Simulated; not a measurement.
# Na2Zn8As6, PBEsol: a self-consistent calculation at fixed positions

Program: an electronic-structure code (development build), plane waves with its own PAW datasets. The cell is a slab in vacuum. It was generated, and needn't be a real material.

## Input

Lengths are in Å, energies in eV and positions fractional. Keys for the starting density, mixing and convergence are left out.

```yaml
crystal:
  lattice:
    - [11.221121, 0.0, 0.0]
    - [-0.892025, -4.307238, 0.0]
    - [0.0, 0.0, 19.853241]
  atoms:
    - { symbol: Na, position: [0.473022, 0.672946, 0.065327] }
    - { symbol: Na, position: [0.437428, 0.127009, 0.252748] }
    - { symbol: Zn, position: [0.234709, 0.537086, 0.180417] }
    - { symbol: Zn, position: [0.190885, 0.002087, 0.359773] }
    - { symbol: Zn, position: [0.680781, 0.248294, 0.137627] }
    - { symbol: Zn, position: [0.635853, 0.717939, 0.336485] }
    - { symbol: Zn, position: [0.90062, 0.344969, 0.029874] }
    - { symbol: Zn, position: [0.857054, 0.813556, 0.215895] }
    - { symbol: Zn, position: [0.076553, 0.950503, 0.10185] }
    - { symbol: Zn, position: [0.018607, 0.432958, 0.285932] }
    - { symbol: As, position: [0.679211, 0.270535, 0.010278] }
    - { symbol: As, position: [0.603104, 0.704284, 0.197254] }
    - { symbol: As, position: [0.288057, 0.055362, 0.10796] }
    - { symbol: As, position: [0.234995, 0.512484, 0.305995] }
    - { symbol: As, position: [0.948982, 0.434577, 0.160717] }
    - { symbol: As, position: [0.898386, 0.846865, 0.347552] }
kpoints:
  mp_grid: { grid: [2, 4, 1], shift: [0.0, 0.5, 0.0] }
magnetization:
  spin_polarized: false
scf:
  occupations: { method: fermi_dirac }
  lower_state_search: "off"
hamiltonian:
  pseudopotentials: { kind: paw }
  xc: pbesol
basis:
  ecutwfc: 420
```

## Result

- Free energy: -58072.8953 eV per cell, -3629.5560 eV per atom (its zero depends on the PAW datasets)
- Energy extrapolated to zero smearing: -58072.7966 eV per cell
- Valence electrons: 204
- k-points at the start of the run: 4
- Spin: not polarised

Electrons near each atom are the smooth valence density's integral over a sphere (radii in Å: Na 1.40, Zn 1.40, As 1.40). The spheres may overlap, only waves up to 11 Å⁻¹ are summed, and the values aren't ionic charges.

| Atom | Electrons |
|---|---|
| Na 1 | 8.20 |
| Na 2 | 8.19 |
| Zn 3 | 11.09 |
| Zn 4 | 11.02 |
| Zn 5 | 11.11 |
| Zn 6 | 10.83 |
| Zn 7 | 10.99 |
| Zn 8 | 11.11 |
| Zn 9 | 11.11 |
| Zn 10 | 11.16 |
| As 11 | 13.80 |
| As 12 | 13.91 |
| As 13 | 13.97 |
| As 14 | 14.13 |
| As 15 | 14.05 |
| As 16 | 13.74 |

Long-wave Fourier components of the smooth valence density, as its integral over the cell times exp(-iG·r), in electrons:

| h k l | d, Å | Re | Im |
|---|---|---|---|
| 0 0 1 | 19.853 | 53.6 | -147 |
| 1 0 0 | 10.988 | 20.2 | 7.92 |
| 0 0 2 | 9.927 | -42.4 | -34.7 |
| 1 0 1 | 9.614 | -9.16 | -2.80 |
| 1 0 -1 | 9.614 | -1.36 | 32.3 |
| 1 0 2 | 7.366 | -5.12 | 19.2 |
| 1 0 -2 | 7.366 | -12.1 | 5.92 |
| 0 0 3 | 6.618 | 16.7 | -12.9 |
| 1 0 3 | 5.669 | 0.36 | 0.43 |
| 1 0 -3 | 5.669 | 12.8 | 8.86 |
| 2 0 0 | 5.494 | -11.2 | -9.06 |
| 2 0 1 | 5.295 | -5.10 | 5.67 |
| 2 0 -1 | 5.295 | 5.85 | -5.99 |
| 0 0 4 | 4.963 | -19.8 | -27.2 |

This state isn't known to be the ground state.
